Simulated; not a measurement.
# CdBeF6, r2SCAN: a self-consistent calculation at fixed positions

Program: an electronic-structure code (development build), plane waves with its own PAW datasets. The cell is a known structure type with other elements put in, then strained and with its atoms displaced. It was generated, and needn't be a real material.

## Input

Lengths are in Å, energies in eV and positions fractional. Keys for the starting density, mixing and convergence are left out.

```yaml
crystal:
  lattice:
    - [2.599605, 4.514229, 0.001332]
    - [-2.618026, 4.524864, 0.006904]
    - [0.001054, -3.008691, 4.749625]
  atoms:
    - { symbol: Cd, position: [0.514335, 0.475632, 0.486822] }
    - { symbol: Be, position: [0.989383, 0.001965, 0.996427] }
    - { symbol: F, position: [0.211243, 0.615466, 0.772313] }
    - { symbol: F, position: [0.933583, 0.218837, 0.77881] }
    - { symbol: F, position: [0.62368, 0.940485, 0.784761] }
    - { symbol: F, position: [0.789257, 0.376688, 0.228553] }
    - { symbol: F, position: [0.065276, 0.775583, 0.214873] }
    - { symbol: F, position: [0.371609, 0.078863, 0.226315] }
kpoints:
  mp_grid: { grid: [4, 4, 4], shift: [0.0, 0.5, 0.0] }
magnetization:
  spin_polarized: false
scf:
  occupations: { method: fermi_dirac }
  lower_state_search: "off"
hamiltonian:
  pseudopotentials: { kind: paw }
  xc: r2scan
total_charge: -1
basis:
  ecutwfc: 500
```

## Result

- Free energy: -13217.2415 eV per cell, -1652.1552 eV per atom (its zero depends on the PAW datasets)
- Energy extrapolated to zero smearing: -13217.1063 eV per cell
- Valence electrons: 65
- k-points at the start of the run: 32
- Spin: not polarised

Electrons near each atom are the smooth valence density's integral over a sphere (radii in Å: Cd 1.40, Be 1.31, F 0.96). The spheres may overlap, only waves up to 11 Å⁻¹ are summed, and the values aren't ionic charges.

| Atom | Electrons |
|---|---|
| Cd 1 | 18.50 |
| Be 2 | 2.38 |
| F 3 | 6.64 |
| F 4 | 6.68 |
| F 5 | 6.67 |
| F 6 | 6.69 |
| F 7 | 6.66 |
| F 8 | 6.68 |

Long-wave Fourier components of the smooth valence density, as its integral over the cell times exp(-iG·r), in electrons:

| h k l | d, Å | Re | Im |
|---|---|---|---|
| 0 0 1 | 4.752 | -8.83 | -1.38 |
| 0 1 0 | 4.318 | -10.6 | -3.34 |
| 1 1 -1 | 4.306 | -10.1 | 0.61 |
| 1 0 0 | 4.300 | -9.36 | 1.40 |
| 1 1 0 | 3.820 | 17.0 | 1.80 |
| 0 1 -1 | 3.817 | 18.5 | 1.08 |
| 1 0 -1 | 3.813 | 18.2 | -2.36 |
| 0 1 1 | 2.804 | 12.5 | 3.49 |
| 1 1 -2 | 2.796 | 12.3 | -0.95 |
| 1 0 1 | 2.795 | 12.6 | 0.04 |
| 1 2 -1 | 2.614 | -3.03 | 1.43 |
| 1 -1 0 | 2.609 | -2.15 | -2.92 |
| 2 1 -1 | 2.605 | -0.79 | -1.36 |
| 1 1 1 | 2.413 | -14.9 | -1.03 |

This state isn't known to be the ground state.
